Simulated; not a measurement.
# ZrCs2C6, a composed functional: a self-consistent calculation at fixed positions

Program: an electronic-structure code (development build), plane waves with its own PAW datasets. The cell is a crystal's, with a point defect. It was generated, and needn't be a real material.

## Input

Lengths are in Å, energies in eV and positions fractional. Keys for the starting density, mixing and convergence are left out.

```yaml
crystal:
  lattice:
    - [3.079716, 5.287099, -0.019699]
    - [-3.03494, 5.261248, -0.027716]
    - [0.006274, -0.02142, 4.77132]
  atoms:
    - { symbol: Zr, position: [0.004752, 0.991029, 0.005863] }
    - { symbol: Cs, position: [0.333715, 0.33751, 0.694629] }
    - { symbol: Cs, position: [0.661919, 0.670275, 0.312854] }
    - { symbol: C, position: [0.175074, 0.677423, 0.19242] }
    - { symbol: C, position: [0.155606, 0.160868, 0.206834] }
    - { symbol: C, position: [0.685593, 0.160646, 0.202243] }
    - { symbol: C, position: [0.841984, 0.322441, 0.808584] }
    - { symbol: C, position: [0.323158, 0.841168, 0.812678] }
    - { symbol: C, position: [0.830975, 0.844886, 0.795951] }
kpoints:
  mp_grid: { grid: [4, 4, 4], shift: [0.0, 0.5, 0.0] }
magnetization:
  spin_polarized: false
scf:
  occupations: { method: fermi_dirac }
  lower_state_search: "off"
hamiltonian:
  pseudopotentials: { kind: paw }
  xc: { exchange: { pbe: 0.61, slater: 0.39 }, correlation: pbe }
total_charge: -2
basis:
  ecutwfc: 420
```

## Result

- Free energy: -16718.6401 eV per cell, -1857.6267 eV per atom (its zero depends on the PAW datasets)
- Energy extrapolated to zero smearing: -16718.5755 eV per cell
- Valence electrons: 56
- k-points at the start of the run: 32
- Spin: not polarised

Electrons near each atom are the smooth valence density's integral over a sphere (radii in Å: Zr 1.40, Cs 1.40, C 1.06). The spheres may overlap, only waves up to 11 Å⁻¹ are summed, and the values aren't ionic charges.

| Atom | Electrons |
|---|---|
| Zr 1 | 12.27 |
| Cs 2 | 6.85 |
| Cs 3 | 6.85 |
| C 4 | 3.54 |
| C 5 | 3.46 |
| C 6 | 3.46 |
| C 7 | 3.41 |
| C 8 | 3.48 |
| C 9 | 3.45 |

Long-wave Fourier components of the smooth valence density, as its integral over the cell times exp(-iG·r), in electrons:

| h k l | d, Å | Re | Im |
|---|---|---|---|
| 1 0 0 | 5.309 | 7.15 | -0.33 |
| 1 1 0 | 5.274 | 7.95 | -0.06 |
| 0 1 0 | 5.271 | 7.55 | 0.60 |
| 0 0 1 | 4.771 | 11.1 | -0.37 |
| 1 1 -1 | 3.554 | 12.7 | 0.81 |
| 1 0 -1 | 3.553 | 7.46 | -0.24 |
| 0 1 -1 | 3.549 | 7.22 | 0.83 |
| 1 0 1 | 3.545 | 11.8 | -0.77 |
| 0 1 1 | 3.525 | 11.8 | 0.02 |
| 1 1 1 | 3.522 | 7.23 | -0.70 |
| 2 1 0 | 3.059 | 7.81 | -0.53 |
| 1 -1 0 | 3.057 | 7.76 | 0.32 |
| 1 2 0 | 3.037 | 7.72 | 0.33 |
| 2 0 0 | 2.655 | -3.11 | -0.20 |

This state isn't known to be the ground state.
